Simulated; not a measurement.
# Hf2, PBE: a self-consistent calculation at fixed positions

Program: an electronic-structure code (development build), plane waves with its own PAW datasets. The cell is a known structure type with other elements put in, at an estimated volume. It was generated, and needn't be a real material.

## Input

Lengths are in Å, energies in eV and positions fractional. Keys for the starting density, mixing and convergence are left out.

```yaml
crystal:
  lattice:
    - [3.894539, 0.0, 0.0]
    - [-1.94727, 3.372774, 0.0]
    - [0.0, -2.248513, 3.387399]
  atoms:
    - { symbol: Hf, position: [0.23362, 0.46724, 0.70086] }
    - { symbol: Hf, position: [0.76638, 0.53276, 0.29914] }
kpoints:
  mp_grid: { grid: [6, 6, 5], shift: [0.0, 0.5, 0.0] }
magnetization:
  spin_polarized: false
scf:
  occupations: { method: fermi_dirac, width: 0.1104 }
  lower_state_search: "off"
hamiltonian:
  pseudopotentials: { kind: paw }
  xc: pbe
basis:
  ecutwfc: 420
```

## Result

- Free energy: -31439.8465 eV per cell, -15719.9233 eV per atom (its zero depends on the PAW datasets)
- Energy extrapolated to zero smearing: -31439.7835 eV per cell
- Valence electrons: 52
- k-points at the start of the run: 54
- Spin: not polarised

Electrons near each atom are the smooth valence density's integral over a sphere (radii in Å: Hf 1.40). The spheres may overlap, only waves up to 11 Å⁻¹ are summed, and the values aren't ionic charges.

| Atom | Electrons |
|---|---|
| Hf 1 | 24.31 |
| Hf 2 | 24.31 |

Long-wave Fourier components of the smooth valence density, as its integral over the cell times exp(-iG·r), in electrons:

| h k l | d, Å | Re | Im |
|---|---|---|---|
| 0 0 1 | 3.387 | -11.4 | 0.00 |
| 0 1 -1 | 3.201 | 3.72 | 0.00 |
| 1 0 0 | 3.201 | 3.72 | 0.00 |
| 1 -1 0 | 3.201 | 3.72 | 0.00 |
| 0 1 0 | 2.810 | -32.5 | 0.00 |
| 1 0 -1 | 2.810 | -32.5 | 0.00 |
| 1 -1 1 | 2.810 | -32.5 | 0.00 |
| 0 1 -2 | 2.029 | 22.7 | 0.00 |
| 1 0 1 | 2.029 | 22.7 | 0.00 |
| 1 -1 -1 | 2.029 | 22.7 | 0.00 |
| 1 1 -1 | 1.947 | 23.5 | 0.00 |
| 1 -2 1 | 1.947 | 23.5 | 0.00 |
| 2 -1 0 | 1.947 | 23.5 | 0.00 |
| 1 0 -2 | 1.741 | 10.0 | 0.00 |

This state isn't known to be the ground state.
